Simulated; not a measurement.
# Te8Au2Ag2, PBEsol with spin-orbit coupling: a self-consistent calculation at fixed positions

Program: an electronic-structure code (development build), plane waves with its own PAW datasets. The cell is strained, with displaced atoms. It was generated, and needn't be a real material.

## Input

Lengths are in Å, energies in eV and positions fractional. Keys for the starting density, mixing and convergence are left out.

```yaml
crystal:
  lattice:
    - [-3.260127, 0.08287, 8.505778]
    - [-0.012662, 4.60245, 0.040154]
    - [-9.339546, 0.025268, 0.055212]
  atoms:
    - { symbol: Te, position: [0.98126, 0.024727, 0.728661] }
    - { symbol: Te, position: [0.502234, 0.988078, 0.805153] }
    - { symbol: Te, position: [0.985379, 0.99731, 0.303997] }
    - { symbol: Te, position: [0.484759, 0.032423, 0.186718] }
    - { symbol: Au, position: [0.008796, 0.990953, 0.032821] }
    - { symbol: Au, position: [0.505699, 0.98835, 0.526488] }
    - { symbol: Ag, position: [0.242058, 0.454009, 0.246316] }
    - { symbol: Ag, position: [0.771582, 0.512921, 0.731403] }
    - { symbol: Te, position: [0.252104, 0.438538, 0.936529] }
    - { symbol: Te, position: [0.246958, 0.405552, 0.548665] }
    - { symbol: Te, position: [0.791244, 0.586543, 0.028114] }
    - { symbol: Te, position: [0.747652, 0.565122, 0.44808] }
kpoints:
  mp_grid: { grid: [2, 4, 2], shift: [0.0, 0.0, 0.5] }
magnetization:
  noncollinear: true
  spin_orbit: true
scf:
  occupations: { method: gaussian, width: 0.2256 }
hamiltonian:
  pseudopotentials: { kind: paw_fr }
  xc: pbesol
basis:
  ecutwfc: 420
```

## Result

- Free energy: -96368.8842 eV per cell, -8030.7404 eV per atom (its zero depends on the PAW datasets)
- Energy extrapolated to zero smearing: -96368.8253 eV per cell
- Valence electrons: 204
- k-points at the start of the run: 8
- Spin: spinor wavefunctions, with every site's spin moment under 0.01 μB

Electrons near each atom are the smooth valence density's integral over a sphere (radii in Å: Te 1.40, Au 1.40, Ag 1.40). The spheres may overlap, only waves up to 11 Å⁻¹ are summed, and the values aren't ionic charges.

| Atom | Electrons |
|---|---|
| Te 1 | 13.95 |
| Te 2 | 14.00 |
| Te 3 | 14.10 |
| Te 4 | 13.90 |
| Au 5 | 17.87 |
| Au 6 | 17.74 |
| Ag 7 | 17.96 |
| Ag 8 | 17.99 |
| Te 9 | 13.95 |
| Te 10 | 13.94 |
| Te 11 | 13.94 |
| Te 12 | 13.99 |

Long-wave Fourier components of the smooth valence density, as its integral over the cell times exp(-iG·r), in electrons:

| h k l | d, Å | Re | Im |
|---|---|---|---|
| 0 0 1 | 8.701 | 2.13 | 2.99 |
| 1 0 0 | 8.485 | 6.79 | 0.89 |
| 1 0 1 | 7.613 | 0.09 | -9.77 |
| 1 0 -1 | 5.203 | 37.7 | 0.47 |
| 1 0 2 | 4.611 | -3.85 | 3.24 |
| 0 1 0 | 4.602 | 5.03 | -4.75 |
| 2 0 1 | 4.514 | 2.80 | 3.84 |
| 0 0 2 | 4.351 | -2.33 | -6.92 |
| 2 0 0 | 4.243 | 0.13 | 12.1 |
| 1 1 0 | 4.075 | -31.8 | 1.87 |
| 0 1 -1 | 4.070 | 4.16 | 4.90 |
| 0 1 1 | 4.066 | 3.46 | 0.58 |
| 1 -1 0 | 4.016 | 21.4 | -0.15 |
| 1 1 1 | 3.964 | 33.1 | 1.58 |

This state isn't known to be the ground state.
